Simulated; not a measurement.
# RuO3Sr, r2SCAN: a self-consistent calculation at fixed positions

Program: an electronic-structure code (development build), plane waves with its own PAW datasets. The cell is a known structure type with other elements put in, at an estimated volume. It was generated, and needn't be a real material.

## Input

Lengths are in Å, energies in eV and positions fractional. Keys for the starting density, mixing and convergence are left out.

```yaml
crystal:
  lattice:
    - [3.93088544, 0.0, 0.0]
    - [0.0, 3.93088544, 0.0]
    - [0.0, 0.0, 3.93088544]
  atoms:
    - { symbol: Ru, position: [0.0, 0.0, 0.0], spin: 4.0 }
    - { symbol: O, position: [0.5, 0.0, 0.0] }
    - { symbol: O, position: [0.0, 0.5, 0.0] }
    - { symbol: O, position: [0.0, 0.0, 0.5] }
    - { symbol: Sr, position: [0.5, 0.5, 0.5] }
kpoints:
  mp_grid: { grid: [5, 5, 5], shift: [0.0, 0.0, 0.0] }
magnetization:
  spin_polarized: true
scf:
  occupations: { method: fermi_dirac }
hamiltonian:
  pseudopotentials: { kind: paw }
  xc: r2scan
basis:
  ecutwfc: 500
```

## Result

- Free energy: -11153.9365 eV per cell, -2230.7873 eV per atom (its zero depends on the PAW datasets)
- Energy extrapolated to zero smearing: -11153.9152 eV per cell
- Valence electrons: 44
- k-points at the start of the run: 10
- Spin: collinear
- Total spin moment of the cell: about 2.1 μB

Electrons near each atom are the smooth valence density's integral over a sphere (radii in Å: Ru 1.40, O 0.95, Sr 1.40). The spheres may overlap, only waves up to 11 Å⁻¹ are summed, and the values aren't ionic charges. The spin moments are the program's own, from other spheres that don't overlap.

| Atom | Electrons | Spin moment, μB |
|---|---|---|
| Ru 1 | 15.84 | 1.19 |
| O 2 | 5.77 | 0.18 |
| O 3 | 5.77 | 0.18 |
| O 4 | 5.77 | 0.18 |
| Sr 5 | 8.02 | 0.00 |

Long-wave Fourier components of the smooth valence density, as its integral over the cell times exp(-iG·r), in electrons:

| h k l | d, Å | Re | Im |
|---|---|---|---|
| 0 0 1 | 3.931 | 10.5 | 0.00 |
| 0 1 0 | 3.931 | 10.5 | 0.00 |
| 1 0 0 | 3.931 | 10.5 | 0.00 |
| 0 1 1 | 2.780 | 8.70 | 0.00 |
| 0 1 -1 | 2.780 | 8.70 | 0.00 |
| 1 0 1 | 2.780 | 8.70 | 0.00 |
| 1 0 -1 | 2.780 | 8.70 | 0.00 |
| 1 1 0 | 2.780 | 8.70 | 0.00 |
| 1 -1 0 | 2.780 | 8.70 | 0.00 |
| 1 1 1 | 2.269 | -6.72 | 0.00 |
| 1 1 -1 | 2.269 | -6.72 | 0.00 |
| 1 -1 1 | 2.269 | -6.72 | 0.00 |
| 1 -1 -1 | 2.269 | -6.72 | 0.00 |
| 0 0 2 | 1.965 | 16.6 | 0.00 |

This state isn't known to be the ground state.
